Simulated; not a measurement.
# CoCl2, a composed functional: a self-consistent calculation at fixed positions

Program: an electronic-structure code (development build), plane waves with its own PAW datasets. The cell is a known structure type with other elements put in, at an estimated volume. It was generated, and needn't be a real material.

## Input

Lengths are in Å, energies in eV and positions fractional. Keys for the starting density, mixing and convergence are left out.

```yaml
crystal:
  lattice:
    - [3.499688, 0.0, 0.0]
    - [-1.749844, 3.030821, 0.0]
    - [0.0, -2.020544, 5.707693]
  atoms:
    - { symbol: Co, position: [0.0, 0.0, 0.0] }
    - { symbol: Cl, position: [0.25, 0.5, 0.75] }
    - { symbol: Cl, position: [0.75, 0.5, 0.25] }
kpoints:
  mp_grid: { grid: [6, 6, 3], shift: [0.0, 0.0, 0.0] }
magnetization:
  spin_polarized: false
scf:
  occupations: { method: methfessel_paxton, width: 0.0793 }
  lower_state_search: "off"
hamiltonian:
  pseudopotentials: { kind: paw }
  xc:
    exchange: { pbe: { weight: 1.0, kappa: 0.755, mu: 0.1505 } }
    correlation: lyp
basis:
  ecutwfc: 420
```

## Result

- Free energy: -7230.7820 eV per cell, -2410.2607 eV per atom (its zero depends on the PAW datasets)
- Energy extrapolated to zero smearing: -7230.7826 eV per cell
- Valence electrons: 31
- k-points at the start of the run: 34
- Spin: not polarised

Electrons near each atom are the smooth valence density's integral over a sphere (radii in Å: Co 1.39, Cl 1.28). The spheres may overlap, only waves up to 11 Å⁻¹ are summed, and the values aren't ionic charges.

| Atom | Electrons |
|---|---|
| Co 1 | 16.27 |
| Cl 2 | 6.15 |
| Cl 3 | 6.15 |

Long-wave Fourier components of the smooth valence density, as its integral over the cell times exp(-iG·r), in electrons:

| h k l | d, Å | Re | Im |
|---|---|---|---|
| 0 0 1 | 5.708 | 15.4 | 0.00 |
| 0 1 -1 | 2.984 | 12.5 | 0.00 |
| 1 0 0 | 2.984 | 12.5 | 0.00 |
| 1 -1 0 | 2.984 | 12.5 | 0.00 |
| 1 0 -1 | 2.857 | 5.78 | 0.00 |
| 1 -1 1 | 2.857 | 5.78 | 0.00 |
| 0 1 0 | 2.857 | 5.78 | 0.00 |
| 0 0 2 | 2.854 | 5.81 | 0.00 |
| 0 1 -2 | 2.474 | 16.2 | 0.00 |
| 1 0 1 | 2.474 | 16.2 | 0.00 |
| 1 -1 -1 | 2.474 | 16.2 | 0.00 |
| 0 1 1 | 2.270 | 10.5 | 0.00 |
| 1 0 -2 | 2.270 | 10.5 | 0.00 |
| 1 -1 2 | 2.270 | 10.5 | 0.00 |

This state isn't known to be the ground state.
